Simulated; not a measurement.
# FeSb2B6, a composed functional: a self-consistent calculation at fixed positions

Program: an electronic-structure code (development build), plane waves with its own PAW datasets. The cell is a known structure type with other elements put in, at an estimated volume. It was generated, and needn't be a real material.

## Input

Lengths are in Å, energies in eV and positions fractional. Keys for the starting density, mixing and convergence are left out.

```yaml
crystal:
  lattice:
    - [5.093586, 0.0, 0.0]
    - [-2.546788, 4.411172, 0.0]
    - [0.0, 0.0, 4.561646]
  atoms:
    - { symbol: Fe, position: [0.0, 0.0, 0.0] }
    - { symbol: Sb, position: [0.33333, 0.66667, 0.5] }
    - { symbol: Sb, position: [0.66667, 0.33333, 0.5] }
    - { symbol: B, position: [0.3565, 0.0, 0.2677] }
    - { symbol: B, position: [0.0, 0.3565, 0.2677] }
    - { symbol: B, position: [0.6435, 0.6435, 0.2677] }
    - { symbol: B, position: [0.0, 0.6435, 0.7323] }
    - { symbol: B, position: [0.6435, 0.0, 0.7323] }
    - { symbol: B, position: [0.3565, 0.3565, 0.7323] }
kpoints:
  mp_grid: { grid: [4, 4, 4], shift: [0.0, 0.0, 0.5] }
magnetization:
  spin_polarized: false
scf:
  occupations: { method: gaussian, width: 0.0119 }
  lower_state_search: "off"
hamiltonian:
  pseudopotentials: { kind: paw }
  xc: { exchange: r2scan, correlation: pbe }
basis:
  ecutwfc: 500
```

## Result

- Free energy: -18394.0237 eV per cell, -2043.7804 eV per atom (its zero depends on the PAW datasets)
- Energy extrapolated to zero smearing: -18394.0237 eV per cell
- Valence electrons: 64
- k-points at the start of the run: 10
- Spin: not polarised

Electrons near each atom are the smooth valence density's integral over a sphere (radii in Å: Fe 1.40, Sb 1.40, B 1.15). The spheres may overlap, only waves up to 11 Å⁻¹ are summed, and the values aren't ionic charges.

| Atom | Electrons |
|---|---|
| Fe 1 | 15.95 |
| Sb 2 | 14.89 |
| Sb 3 | 14.89 |
| B 4 | 3.09 |
| B 5 | 3.09 |
| B 6 | 3.09 |
| B 7 | 3.09 |
| B 8 | 3.09 |
| B 9 | 3.09 |

Long-wave Fourier components of the smooth valence density, as its integral over the cell times exp(-iG·r), in electrons:

| h k l | d, Å | Re | Im |
|---|---|---|---|
| 0 0 1 | 4.562 | -10.7 | 0.00 |
| 0 1 0 | 4.411 | 1.27 | 0.00 |
| 1 0 0 | 4.411 | 1.27 | 0.00 |
| 1 -1 0 | 4.411 | 1.27 | 0.00 |
| 0 1 1 | 3.171 | 21.2 | 0.00 |
| 0 1 -1 | 3.171 | 21.2 | 0.00 |
| 1 0 1 | 3.171 | 21.2 | 0.00 |
| 1 0 -1 | 3.171 | 21.2 | 0.00 |
| 1 -1 1 | 3.171 | 21.2 | 0.00 |
| 1 -1 -1 | 3.171 | 21.2 | 0.00 |
| 1 -2 0 | 2.547 | 22.6 | 0.00 |
| 2 -1 0 | 2.547 | 22.6 | 0.00 |
| 1 1 0 | 2.547 | 22.6 | 0.00 |
| 0 0 2 | 2.281 | 18.7 | 0.00 |

This state isn't known to be the ground state.
